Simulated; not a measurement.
# C10Sn6, a composed functional: a self-consistent calculation at fixed positions

Program: an electronic-structure code (development build), plane waves with its own PAW datasets. The cell is a known structure type with other elements put in, at an estimated volume. It was generated, and needn't be a real material.

## Input

Lengths are in Å, energies in eV and positions fractional. Keys for the starting density, mixing and convergence are left out.

```yaml
crystal:
  lattice:
    - [7.123264, 0.0, 0.0]
    - [-3.561632, 6.168929, 0.0]
    - [0.0, 0.0, 5.165642]
  atoms:
    - { symbol: C, position: [0.2376, 0.0, 0.25] }
    - { symbol: C, position: [0.2376, 0.2376, 0.75] }
    - { symbol: C, position: [0.0, 0.2376, 0.25] }
    - { symbol: C, position: [0.7624, 0.0, 0.75] }
    - { symbol: C, position: [0.7624, 0.7624, 0.25] }
    - { symbol: C, position: [0.0, 0.7624, 0.75] }
    - { symbol: C, position: [0.33333, 0.66667, 0.0] }
    - { symbol: C, position: [0.66666, 0.33333, 0.5] }
    - { symbol: C, position: [0.66667, 0.33333, 0.0] }
    - { symbol: C, position: [0.33334, 0.66667, 0.5] }
    - { symbol: Sn, position: [0.60493, 0.0, 0.25] }
    - { symbol: Sn, position: [0.60493, 0.60493, 0.75] }
    - { symbol: Sn, position: [0.0, 0.60493, 0.25] }
    - { symbol: Sn, position: [0.39507, 0.0, 0.75] }
    - { symbol: Sn, position: [0.39507, 0.39507, 0.25] }
    - { symbol: Sn, position: [0.0, 0.39507, 0.75] }
kpoints:
  mp_grid: { grid: [3, 3, 4], shift: [0.0, 0.0, 0.5] }
magnetization:
  spin_polarized: false
scf:
  occupations: { method: gaussian, width: 0.2139 }
  lower_state_search: "off"
hamiltonian:
  pseudopotentials: { kind: paw }
  xc: { exchange: slater, correlation: none }
basis:
  ecutwfc: 420
```

## Result

- Free energy: -36773.9819 eV per cell, -2298.3739 eV per atom (its zero depends on the PAW datasets)
- Energy extrapolated to zero smearing: -36773.8399 eV per cell
- Valence electrons: 124
- k-points at the start of the run: 6
- Spin: not polarised

Electrons near each atom are the smooth valence density's integral over a sphere (radii in Å: C 1.06, Sn 1.40). The spheres may overlap, only waves up to 11 Å⁻¹ are summed, and the values aren't ionic charges.

| Atom | Electrons |
|---|---|
| C 1 | 3.17 |
| C 2 | 3.17 |
| C 3 | 3.17 |
| C 4 | 3.17 |
| C 5 | 3.17 |
| C 6 | 3.17 |
| C 7 | 3.32 |
| C 8 | 3.32 |
| C 9 | 3.32 |
| C 10 | 3.32 |
| Sn 11 | 12.25 |
| Sn 12 | 12.25 |
| Sn 13 | 12.25 |
| Sn 14 | 12.25 |
| Sn 15 | 12.25 |
| Sn 16 | 12.25 |

Long-wave Fourier components of the smooth valence density, as its integral over the cell times exp(-iG·r), in electrons:

| h k l | d, Å | Re | Im |
|---|---|---|---|
| 0 1 0 | 6.169 | -12.7 | 0.00 |
| 1 0 0 | 6.169 | -12.7 | 0.00 |
| 1 -1 0 | 6.169 | -12.7 | 0.00 |
| 2 -1 0 | 3.562 | -18.2 | 0.00 |
| 1 1 0 | 3.562 | -18.2 | 0.00 |
| 1 -2 0 | 3.562 | -18.2 | 0.00 |
| 0 2 0 | 3.084 | 15.8 | 0.00 |
| 2 0 0 | 3.084 | 15.8 | 0.00 |
| 2 -2 0 | 3.084 | 15.8 | 0.00 |
| 1 1 1 | 2.932 | 26.8 | 0.00 |
| 1 1 -1 | 2.932 | -26.8 | 0.00 |
| 1 -2 1 | 2.932 | 26.8 | 0.00 |
| 1 -2 -1 | 2.932 | -26.8 | 0.00 |
| 2 -1 1 | 2.932 | -26.8 | 0.00 |

This state isn't known to be the ground state.
